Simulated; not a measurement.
# Nd2O2Cl2, a composed functional: a self-consistent calculation at fixed positions

Program: an electronic-structure code (development build), plane waves with its own PAW datasets. The cell matches entry 9009173 of the Crystallography Open Database, at 1.048 times its volume per atom.

## Input

Lengths are in Å, energies in eV and positions fractional. Keys for the starting density, mixing and convergence are left out.

```yaml
crystal:
  lattice:
    - [4.081357, 0.0, 0.0]
    - [0.0, 4.081357, 0.0]
    - [0.0, 0.0, 6.88894]
  atoms:
    - { symbol: Nd, position: [0.0, 0.5, 0.18] }
    - { symbol: Nd, position: [0.5, 0.0, 0.82] }
    - { symbol: O, position: [0.0, 0.0, 0.0] }
    - { symbol: O, position: [0.5, 0.5, 0.0] }
    - { symbol: Cl, position: [0.0, 0.5, 0.64] }
    - { symbol: Cl, position: [0.5, 0.0, 0.36] }
kpoints:
  mp_grid: { grid: [3, 3, 2], shift: [0, 0, 0] }
magnetization:
  spin_polarized: false
scf:
  occupations: { method: fermi_dirac }
hamiltonian:
  pseudopotentials: { kind: paw }
  xc: { preset: r2scan0, exx: 0.132 }
basis:
  ecutwfc: 500
```

## Result

The hybrid ran on the mesh above. Its free energy and density were then corrected to a 5×5×3 mesh, by adding the change that an r2SCAN run showed between the two meshes.

- Free energy: -17999.4599 eV per cell, -2999.9100 eV per atom (its zero depends on the PAW datasets)
- Valence electrons: 54
- Spin: not polarised

Electrons near each atom are the smooth valence density's integral over a sphere (radii in Å: Nd 1.40, O 0.95, Cl 1.28). The spheres may overlap, only waves up to 11 Å⁻¹ are summed, and the values aren't ionic charges.

| Atom | Electrons |
|---|---|
| Nd 1 | 11.39 |
| Nd 2 | 11.39 |
| O 3 | 5.73 |
| O 4 | 5.73 |
| Cl 5 | 6.27 |
| Cl 6 | 6.27 |

Long-wave Fourier components of the smooth valence density, as its integral over the cell times exp(-iG·r), in electrons:

| h k l | d, Å | Re | Im |
|---|---|---|---|
| 0 0 1 | 6.889 | 13.7 | 0.00 |
| 0 1 1 | 3.511 | -0.01 | 7.35 |
| 0 1 -1 | 3.511 | -0.01 | -7.35 |
| 1 0 1 | 3.511 | -0.01 | -7.35 |
| 1 0 -1 | 3.511 | -0.01 | 7.35 |
| 0 0 2 | 3.445 | -1.22 | 0.00 |
| 1 1 0 | 2.886 | -10.2 | 0.00 |
| 1 -1 0 | 2.886 | -10.2 | 0.00 |
| 1 1 1 | 2.662 | 7.45 | 0.01 |
| 1 1 -1 | 2.662 | 7.45 | -0.01 |
| 1 -1 1 | 2.662 | 7.45 | -0.01 |
| 1 -1 -1 | 2.662 | 7.45 | 0.01 |
| 0 1 2 | 2.632 | 0.00 | 14.0 |
| 0 1 -2 | 2.632 | 0.00 | -14.0 |

A later search on this cell and these settings reached a lower state, so the state above isn't the ground state.
